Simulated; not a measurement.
# Tb2Cs2Cd2Sb6, PBE: a self-consistent calculation at fixed positions

Program: an electronic-structure code (development build), plane waves with its own PAW datasets. The cell is a known structure type with other elements put in, then strained and with its atoms displaced. It was generated, and needn't be a real material.

## Input

Lengths are in Å, energies in eV and positions fractional. Keys for the starting density, mixing and convergence are left out.

```yaml
crystal:
  lattice:
    - [4.373396, -0.045217, 0.012366]
    - [2.270696, -8.218895, 0.143109]
    - [-0.032241, 0.192168, -11.475493]
  atoms:
    - { symbol: Tb, position: [0.975343, 0.99653, 0.989266] }
    - { symbol: Tb, position: [0.984193, 0.007899, 0.493765] }
    - { symbol: Cs, position: [0.761176, 0.503615, 0.7462] }
    - { symbol: Cs, position: [0.252885, 0.453743, 0.253476] }
    - { symbol: Cd, position: [0.432871, 0.098037, 0.747064] }
    - { symbol: Cd, position: [0.553774, 0.892209, 0.245787] }
    - { symbol: Sb, position: [0.372839, 0.24972, 0.94772] }
    - { symbol: Sb, position: [0.607804, 0.776614, 0.44134] }
    - { symbol: Sb, position: [0.640204, 0.772336, 0.0418] }
    - { symbol: Sb, position: [0.318574, 0.260642, 0.547263] }
    - { symbol: Sb, position: [0.022167, 0.905617, 0.759206] }
    - { symbol: Sb, position: [0.947419, 0.126335, 0.243865] }
kpoints:
  mp_grid: { grid: [4, 3, 2], shift: [0.0, 0.0, 0.5] }
magnetization:
  spin_polarized: false
scf:
  occupations: { method: fermi_dirac }
  lower_state_search: "off"
hamiltonian:
  pseudopotentials: { kind: paw }
  xc: pbe
basis:
  ecutwfc: 420
```

## Result

- Free energy: -86636.6095 eV per cell, -7219.7175 eV per atom (its zero depends on the PAW datasets)
- Energy extrapolated to zero smearing: -86635.8292 eV per cell
- Valence electrons: 186
- k-points at the start of the run: 12
- Spin: not polarised

Electrons near each atom are the smooth valence density's integral over a sphere (radii in Å: Tb 1.40, Cs 1.40, Cd 1.40, Sb 1.40). The spheres may overlap, only waves up to 11 Å⁻¹ are summed, and the values aren't ionic charges.

| Atom | Electrons |
|---|---|
| Tb 1 | 17.06 |
| Tb 2 | 16.94 |
| Cs 3 | 6.70 |
| Cs 4 | 6.71 |
| Cd 5 | 19.01 |
| Cd 6 | 19.04 |
| Sb 7 | 13.16 |
| Sb 8 | 13.26 |
| Sb 9 | 13.24 |
| Sb 10 | 13.15 |
| Sb 11 | 13.27 |
| Sb 12 | 13.14 |

Long-wave Fourier components of the smooth valence density, as its integral over the cell times exp(-iG·r), in electrons:

| h k l | d, Å | Re | Im |
|---|---|---|---|
| 0 0 1 | 11.471 | 1.47 | 0.44 |
| 0 1 0 | 8.192 | 74.6 | -3.99 |
| 0 1 -1 | 6.774 | -17.2 | 1.38 |
| 0 1 1 | 6.564 | 21.2 | 3.39 |
| 0 0 2 | 5.735 | -0.03 | 5.17 |
| 0 1 -2 | 4.774 | 0.86 | -1.82 |
| 0 1 2 | 4.626 | -4.32 | 5.15 |
| 1 1 0 | 4.247 | -20.0 | 0.61 |
| 1 0 0 | 4.203 | -7.76 | 1.91 |
| 0 2 0 | 4.096 | 6.47 | 9.48 |
| 1 1 -1 | 4.000 | 18.0 | 4.49 |
| 1 1 1 | 3.965 | -15.8 | 5.77 |
| 1 0 1 | 3.951 | 16.5 | 7.69 |
| 1 0 -1 | 3.942 | -18.1 | 2.05 |

This state isn't known to be the ground state.
